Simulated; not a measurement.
# I6Gd2, a composed functional: a self-consistent calculation at fixed positions

Program: an electronic-structure code (development build), plane waves with its own PAW datasets. The cell is a known structure type with other elements put in, at an estimated volume. It was generated, and needn't be a real material.

## Input

Lengths are in Å, energies in eV and positions fractional. Keys for the starting density, mixing and convergence are left out.

```yaml
crystal:
  lattice:
    - [3.983209, 6.898936, 0.0]
    - [3.983209, -6.898936, 0.0]
    - [2.653929, 0.0, -7.060658]
  atoms:
    - { symbol: I, position: [0.21, 0.21, 0.79] }
    - { symbol: I, position: [0.79, 0.79, 0.21] }
    - { symbol: I, position: [0.417, 0.083, 0.25] }
    - { symbol: I, position: [0.917, 0.583, 0.75] }
    - { symbol: I, position: [0.583, 0.917, 0.75] }
    - { symbol: I, position: [0.083, 0.417, 0.25] }
    - { symbol: Gd, position: [0.167, 0.833, 0.0] }
    - { symbol: Gd, position: [0.833, 0.167, 0.0] }
kpoints:
  mp_grid: { grid: [3, 3, 3], shift: [0.5, 0.5, 0.5] }
magnetization:
  spin_polarized: false
scf:
  occupations: { method: fermi_dirac }
  lower_state_search: standard
hamiltonian:
  pseudopotentials: { kind: paw }
  xc: { exchange: r2scan, correlation: pbe }
basis:
  ecutwfc: 500
```

## Result

- Free energy: -63851.8323 eV per cell, -7981.4790 eV per atom (its zero depends on the PAW datasets)
- Energy extrapolated to zero smearing: -63851.6829 eV per cell
- Valence electrons: 138
- k-points at the start of the run: 14 (the crystal's symmetry wasn't imposed)
- Spin: not polarised

Electrons near each atom are the smooth valence density's integral over a sphere (radii in Å: I 1.40, Gd 1.40). The spheres may overlap, only waves up to 11 Å⁻¹ are summed, and the values aren't ionic charges.

| Atom | Electrons |
|---|---|
| I 1 | 15.16 |
| I 2 | 15.16 |
| I 3 | 15.10 |
| I 4 | 15.10 |
| I 5 | 15.10 |
| I 6 | 15.10 |
| Gd 7 | 15.65 |
| Gd 8 | 15.65 |

Long-wave Fourier components of the smooth valence density, as the integral over the cell of the density times exp(-iG·r), in electrons:

| h k l | d, Å | Re | Im |
|---|---|---|---|
| 0 0 1 | 7.061 | 39.1 | 0.00 |
| 1 -1 0 | 6.899 | -16.0 | 0.00 |
| 1 0 0 | 6.560 | 22.8 | 0.00 |
| 0 1 0 | 6.560 | 22.8 | 0.00 |
| 1 0 1 | 5.780 | 14.8 | 0.00 |
| 0 1 1 | 5.780 | 14.8 | 0.00 |
| 1 -1 1 | 4.934 | -7.18 | 0.00 |
| 1 -1 -1 | 4.934 | -7.18 | 0.00 |
| 1 0 -1 | 4.201 | 16.1 | 0.00 |
| 0 1 -1 | 4.201 | 16.1 | 0.00 |
| 2 -1 0 | 3.915 | -18.9 | 0.00 |
| 1 -2 0 | 3.915 | -18.9 | 0.00 |
| 1 1 1 | 3.914 | 31.1 | 0.00 |
| 1 1 0 | 3.728 | -44.1 | 0.00 |

This state isn't known to be the ground state. Spin polarisation was switched off, and a magnetic state may lie much lower.
